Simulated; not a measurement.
# K8Zr4, PBE: a self-consistent calculation at fixed positions

Program: an electronic-structure code (development build), plane waves with its own PAW datasets. The cell is a slab in vacuum. It was generated, and needn't be a real material.

## Input

Lengths are in Å, energies in eV and positions fractional. Keys for the starting density, mixing and convergence are left out.

```yaml
crystal:
  lattice:
    - [7.017038, 0.0, 0.0]
    - [-0.016101, 6.658725, 0.0]
    - [0.0, 0.0, 26.69264336]
  atoms:
    - { symbol: K, position: [0.709152, 0.283521, 0.46786281] }
    - { symbol: K, position: [0.738643, 0.742485, 0.67192757] }
    - { symbol: K, position: [0.210487, 0.251908, 0.3184398] }
    - { symbol: K, position: [0.175231, 0.734348, 0.54132284] }
    - { symbol: Zr, position: [0.761867, 0.235384, 0.32698505] }
    - { symbol: Zr, position: [0.718211, 0.717429, 0.53088381] }
    - { symbol: Zr, position: [0.22399, 0.210545, 0.45820125] }
    - { symbol: Zr, position: [0.233272, 0.719738, 0.6815602] }
    - { symbol: K, position: [0.017075, 0.708389, 0.37709375] }
    - { symbol: K, position: [0.963272, 0.216318, 0.59452388] }
    - { symbol: K, position: [0.479841, 0.779748, 0.4086507] }
    - { symbol: K, position: [0.462378, 0.228714, 0.60380547] }
kpoints:
  mp_grid: { grid: [3, 3, 1], shift: [0.0, 0.5, 0.0] }
magnetization:
  spin_polarized: false
scf:
  occupations: { method: fermi_dirac }
  lower_state_search: "off"
hamiltonian:
  pseudopotentials: { kind: paw }
  xc: pbe
efield:
  axis: 3
  dipole_correction: true
  amplitude: 0.238
basis:
  ecutwfc: 420
```

## Result

- Free energy: -29018.0307 eV per cell, -2418.1692 eV per atom (its zero depends on the PAW datasets)
- Energy extrapolated to zero smearing: -29017.3955 eV per cell
- Valence electrons: 120
- k-points at the start of the run: 5
- Spin: not polarised

Electrons near each atom are the smooth valence density's integral over a sphere (radii in Å: K 1.40, Zr 1.40). The spheres may overlap, only waves up to 11 Å⁻¹ are summed, and the values aren't ionic charges.

| Atom | Electrons |
|---|---|
| K 1 | 7.89 |
| K 2 | 7.85 |
| K 3 | 7.86 |
| K 4 | 7.87 |
| Zr 5 | 9.81 |
| Zr 6 | 9.79 |
| Zr 7 | 9.75 |
| Zr 8 | 9.81 |
| K 9 | 7.83 |
| K 10 | 7.84 |
| K 11 | 7.85 |
| K 12 | 7.83 |

Long-wave Fourier components of the smooth valence density, as its integral over the cell times exp(-iG·r), in electrons:

| h k l | d, Å | Re | Im |
|---|---|---|---|
| 0 0 1 | 26.693 | -87.2 | -1.04 |
| 0 0 2 | 13.346 | 21.0 | 0.82 |
| 0 0 3 | 8.898 | 19.5 | 0.69 |
| 1 0 0 | 7.017 | 4.46 | -1.04 |
| 1 0 1 | 6.786 | 0.71 | -3.39 |
| 1 0 -1 | 6.786 | -4.22 | 2.64 |
| 0 0 4 | 6.673 | -12.9 | -2.39 |
| 0 1 0 | 6.659 | -1.29 | -0.08 |
| 0 1 1 | 6.461 | -20.7 | -1.13 |
| 0 1 -1 | 6.461 | 21.9 | 2.01 |
| 1 0 2 | 6.211 | -3.23 | 4.25 |
| 1 0 -2 | 6.211 | -3.36 | 0.81 |
| 0 1 2 | 5.958 | 14.9 | 0.01 |
| 0 1 -2 | 5.958 | -14.0 | -2.06 |

This state isn't known to be the ground state.
